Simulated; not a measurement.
# Be8B2, r2SCAN: a self-consistent calculation at fixed positions

Program: an electronic-structure code (development build), plane waves with its own PAW datasets. The cell is strained, with displaced atoms. It was generated, and needn't be a real material.

## Input

Lengths are in Å, energies in eV and positions fractional. Keys for the starting density, mixing and convergence are left out.

```yaml
crystal:
  lattice:
    - [3.378289, -6.3e-05, -0.002952]
    - [-6.3e-05, 3.380223, 0.000314]
    - [-0.006178, 0.000658, 7.070319]
  atoms:
    - { symbol: Be, position: [0.00514, 0.984331, 0.019637] }
    - { symbol: Be, position: [0.507832, 0.498251, 0.980619] }
    - { symbol: Be, position: [0.957981, 0.511394, 0.458777] }
    - { symbol: Be, position: [0.503132, 0.98583, 0.52888] }
    - { symbol: B, position: [0.014609, 0.513405, 0.168736] }
    - { symbol: B, position: [0.512065, 0.988408, 0.84264] }
    - { symbol: Be, position: [0.984703, 0.987559, 0.308712] }
    - { symbol: Be, position: [0.504679, 0.510682, 0.298928] }
    - { symbol: Be, position: [0.502305, 0.572553, 0.695827] }
    - { symbol: Be, position: [0.995723, 0.011253, 0.695041] }
kpoints:
  mp_grid: { grid: [5, 5, 3], shift: [0.0, 0.0, 0.0] }
magnetization:
  spin_polarized: false
scf:
  occupations: { method: fermi_dirac }
  lower_state_search: "off"
hamiltonian:
  pseudopotentials: { kind: paw }
  xc: r2scan
basis:
  ecutwfc: 500
```

## Result

- Free energy: -1058.7514 eV per cell, -105.8751 eV per atom (its zero depends on the PAW datasets)
- Energy extrapolated to zero smearing: -1058.7277 eV per cell
- Valence electrons: 22
- k-points at the start of the run: 38
- Spin: not polarised

Electrons near each atom are the smooth valence density's integral over a sphere (radii in Å: Be 1.31, B 1.15). The spheres may overlap, only waves up to 11 Å⁻¹ are summed, and the values aren't ionic charges.

| Atom | Electrons |
|---|---|
| Be 1 | 2.40 |
| Be 2 | 2.43 |
| Be 3 | 2.58 |
| Be 4 | 2.51 |
| B 5 | 3.20 |
| B 6 | 3.19 |
| Be 7 | 2.64 |
| Be 8 | 2.57 |
| Be 9 | 2.66 |
| Be 10 | 2.43 |

Long-wave Fourier components of the smooth valence density, as its integral over the cell times exp(-iG·r), in electrons:

| h k l | d, Å | Re | Im |
|---|---|---|---|
| 0 0 1 | 7.070 | 0.61 | -0.23 |
| 0 0 2 | 3.535 | -1.11 | 0.26 |
| 0 1 0 | 3.380 | 0.07 | 0.99 |
| 1 0 0 | 3.378 | -0.04 | 0.39 |
| 1 0 -1 | 3.050 | 0.02 | 2.81 |
| 0 1 1 | 3.050 | -0.13 | 2.71 |
| 0 1 -1 | 3.049 | 0.16 | -2.83 |
| 1 0 1 | 3.046 | -0.25 | -3.30 |
| 1 0 -2 | 2.445 | 0.11 | 1.72 |
| 0 1 2 | 2.443 | 0.23 | 1.14 |
| 0 1 -2 | 2.443 | 0.06 | -1.49 |
| 1 0 2 | 2.440 | -0.38 | -1.56 |
| 1 -1 0 | 2.389 | -0.78 | 0.24 |
| 1 1 0 | 2.389 | -0.81 | -0.05 |

This state isn't known to be the ground state.
